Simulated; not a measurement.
# Er2Ag4, PBE: a self-consistent calculation at fixed positions

Program: an electronic-structure code (development build), plane waves with its own PAW datasets. The cell matches entry 1509791 of the Crystallography Open Database, at 0.970 times its volume per atom.

## Input

Lengths are in Å, energies in eV and positions fractional. Keys for the starting density, mixing and convergence are left out.

```yaml
crystal:
  lattice:
    - [0.0, 3.63094291, 0.0]
    - [1.81547145, -1.81547145, 4.5332342]
    - [-3.63094291, 0.0, 9.06646839]
  atoms:
    - { symbol: Er, position: [0.0, 0.0, 0.0] }
    - { symbol: Er, position: [0.5, 0.0, 0.5] }
    - { symbol: Ag, position: [0.1665, 0.333, 0.1665] }
    - { symbol: Ag, position: [0.6665, 0.333, 0.6665] }
    - { symbol: Ag, position: [0.3335, 0.667, 0.3335] }
    - { symbol: Ag, position: [0.8335, 0.667, 0.8335] }
kpoints:
  mp_grid: { grid: [6, 5, 3], shift: [0.0, 0.5, 0.0] }
magnetization:
  spin_polarized: true
scf:
  occupations: { method: fermi_dirac }
hamiltonian:
  pseudopotentials: { kind: paw }
  xc: pbe
basis:
  ecutwfc: 420
```

## Result

- Free energy: -54538.3230 eV per cell, -9089.7205 eV per atom (its zero depends on the PAW datasets)
- Energy extrapolated to zero smearing: -54538.1787 eV per cell
- Valence electrons: 120
- k-points at the start of the run: 46
- Spin: collinear
- Total spin moment of the cell: about 5.2 μB

Electrons near each atom are the smooth valence density's integral over a sphere (radii in Å: Er 1.40, Ag 1.40). The spheres may overlap, only waves up to 11 Å⁻¹ are summed, and the values aren't ionic charges. The spin moments are the program's own, from other spheres that don't overlap.

| Atom | Electrons | Spin moment, μB |
|---|---|---|
| Er 1 | 20.01 | 2.58 |
| Er 2 | 20.01 | 2.58 |
| Ag 3 | 18.17 | 0.00 |
| Ag 4 | 18.17 | 0.00 |
| Ag 5 | 18.17 | 0.00 |
| Ag 6 | 18.17 | 0.00 |

Long-wave Fourier components of the smooth valence density, as its integral over the cell times exp(-iG·r), in electrons:

| h k l | d, Å | Re | Im |
|---|---|---|---|
| 0 1 2 | 4.533 | 3.99 | 0.00 |
| 1 0 1 | 3.371 | 3.79 | 0.00 |
| 1 -1 -1 | 3.371 | 3.79 | 0.00 |
| 0 1 0 | 3.371 | 3.78 | 0.00 |
| 0 0 2 | 3.371 | 3.78 | 0.00 |
| 1 0 -1 | 2.567 | 70.1 | 0.00 |
| 1 -1 1 | 2.567 | 70.1 | 0.00 |
| 1 1 3 | 2.323 | 63.7 | 0.00 |
| 1 -2 -3 | 2.323 | 63.7 | 0.00 |
| 0 2 2 | 2.323 | 63.7 | 0.00 |
| 0 1 4 | 2.323 | 63.7 | 0.00 |
| 0 2 4 | 2.267 | 4.02 | 0.00 |
| 1 -2 -1 | 2.234 | 3.84 | 0.00 |
| 1 1 1 | 2.234 | 3.83 | 0.00 |

This state isn't known to be the ground state. An open f shell has many self-consistent states, and a run often ends in a higher one.
